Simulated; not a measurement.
# Ba4W2O12Fe2, PBE +U: a self-consistent calculation at fixed positions

Program: an electronic-structure code (development build), plane waves with its own PAW datasets. The cell matches entry 1533031 of the Crystallography Open Database, at 0.994 times its volume per atom.

## Input

Lengths are in Å, energies in eV and positions fractional. Keys for the starting density, mixing and convergence are left out.

```yaml
crystal:
  lattice:
    - [4.05874494, 4.05874494, 8.11748987]
    - [-4.05874494, 4.05874494, 0.0]
    - [4.05874494, 4.05874494, 0.0]
  atoms:
    - { symbol: Ba, position: [0.25, 0.0, 0.25] }
    - { symbol: Ba, position: [0.75, 0.5, 0.25] }
    - { symbol: Ba, position: [0.25, 0.5, 0.75] }
    - { symbol: Ba, position: [0.75, 0.0, 0.75] }
    - { symbol: W, position: [0.0, 0.0, 0.0], spin: 1.0 }
    - { symbol: W, position: [0.5, 0.5, 0.0], spin: 1.0 }
    - { symbol: O, position: [0.0, 0.7682, 0.2318] }
    - { symbol: O, position: [0.5, 0.2682, 0.2318] }
    - { symbol: O, position: [0.0, 0.2318, 0.2318] }
    - { symbol: O, position: [0.5, 0.7318, 0.2318] }
    - { symbol: O, position: [0.0, 0.2318, 0.7682] }
    - { symbol: O, position: [0.5, 0.7318, 0.7682] }
    - { symbol: O, position: [0.0, 0.7682, 0.7682] }
    - { symbol: O, position: [0.5, 0.2682, 0.7682] }
    - { symbol: O, position: [0.2318, 0.0, 0.7682] }
    - { symbol: O, position: [0.7318, 0.5, 0.7682] }
    - { symbol: O, position: [0.2682, 0.5, 0.2318] }
    - { symbol: O, position: [0.7682, 0.0, 0.2318] }
    - { symbol: Fe, position: [0.0, 0.5, 0.5], spin: 4.0 }
    - { symbol: Fe, position: [0.5, 0.0, 0.5], spin: 4.0 }
kpoints:
  mp_grid: { grid: [3, 3, 4], shift: [0.0, 0.5, 0.0] }
magnetization:
  spin_polarized: true
scf:
  occupations: { method: fermi_dirac }
hamiltonian:
  pseudopotentials: { kind: paw }
  xc: pbe
  hubbard:
    projectors: all-electron-ortho-atomic
    sites: [{ species: Fe, l: d, u_eff: 2.79 }]
basis:
  ecutwfc: 420
```

## Result

- Free energy: -60353.3115 eV per cell, -3017.6656 eV per atom (its zero depends on the PAW datasets)
- Energy extrapolated to zero smearing: -60353.3114 eV per cell
- Valence electrons: 172
- k-points at the start of the run: 19 (the crystal's symmetry wasn't imposed)
- Spin: collinear
- Total spin moment of the cell: about 8.0 μB

Electrons near each atom are the smooth valence density's integral over a sphere (radii in Å: Ba 1.40, W 1.40, O 0.95, Fe 1.40). The spheres may overlap, only waves up to 11 Å⁻¹ are summed, and the values aren't ionic charges. The spin moments are the program's own, from other spheres that don't overlap.

| Atom | Electrons | Spin moment, μB |
|---|---|---|
| Ba 1 | 7.41 | 0.00 |
| Ba 2 | 7.41 | 0.00 |
| Ba 3 | 7.41 | 0.00 |
| Ba 4 | 7.41 | 0.00 |
| W 5 | 14.00 | 0.01 |
| W 6 | 14.00 | 0.01 |
| O 7 | 5.78 | 0.04 |
| O 8 | 5.77 | 0.04 |
| O 9 | 5.77 | 0.04 |
| O 10 | 5.78 | 0.04 |
| O 11 | 5.78 | 0.04 |
| O 12 | 5.77 | 0.04 |
| O 13 | 5.77 | 0.04 |
| O 14 | 5.78 | 0.04 |
| O 15 | 5.77 | 0.04 |
| O 16 | 5.77 | 0.04 |
| O 17 | 5.77 | 0.04 |
| O 18 | 5.77 | 0.04 |
| Fe 19 | 15.23 | 3.47 |
| Fe 20 | 15.23 | 3.47 |

Long-wave Fourier components of the smooth valence density, as its integral over the cell times exp(-iG·r), in electrons:

| h k l | d, Å | Re | Im |
|---|---|---|---|
| 0 0 1 | 4.687 | 0.78 | 0.00 |
| 1 1 0 | 4.687 | 0.75 | 0.00 |
| 1 -1 0 | 4.687 | 0.75 | 0.00 |
| 2 0 1 | 4.687 | 0.72 | 0.00 |
| 1 1 1 | 4.059 | 44.5 | 0.00 |
| 1 -1 1 | 4.059 | 44.5 | 0.00 |
| 2 0 0 | 4.059 | 44.5 | 0.00 |
| 2 1 1 | 3.630 | -0.09 | 0.00 |
| 2 -1 1 | 3.630 | 0.09 | 0.00 |
| 2 1 0 | 3.314 | 0.07 | 0.00 |
| 2 -1 0 | 3.314 | -0.07 | 0.00 |
| 0 2 0 | 2.870 | 31.6 | 0.00 |
| 2 0 2 | 2.870 | 31.5 | 0.00 |
| 1 1 -1 | 2.870 | 31.4 | 0.00 |

This state isn't known to be the ground state.
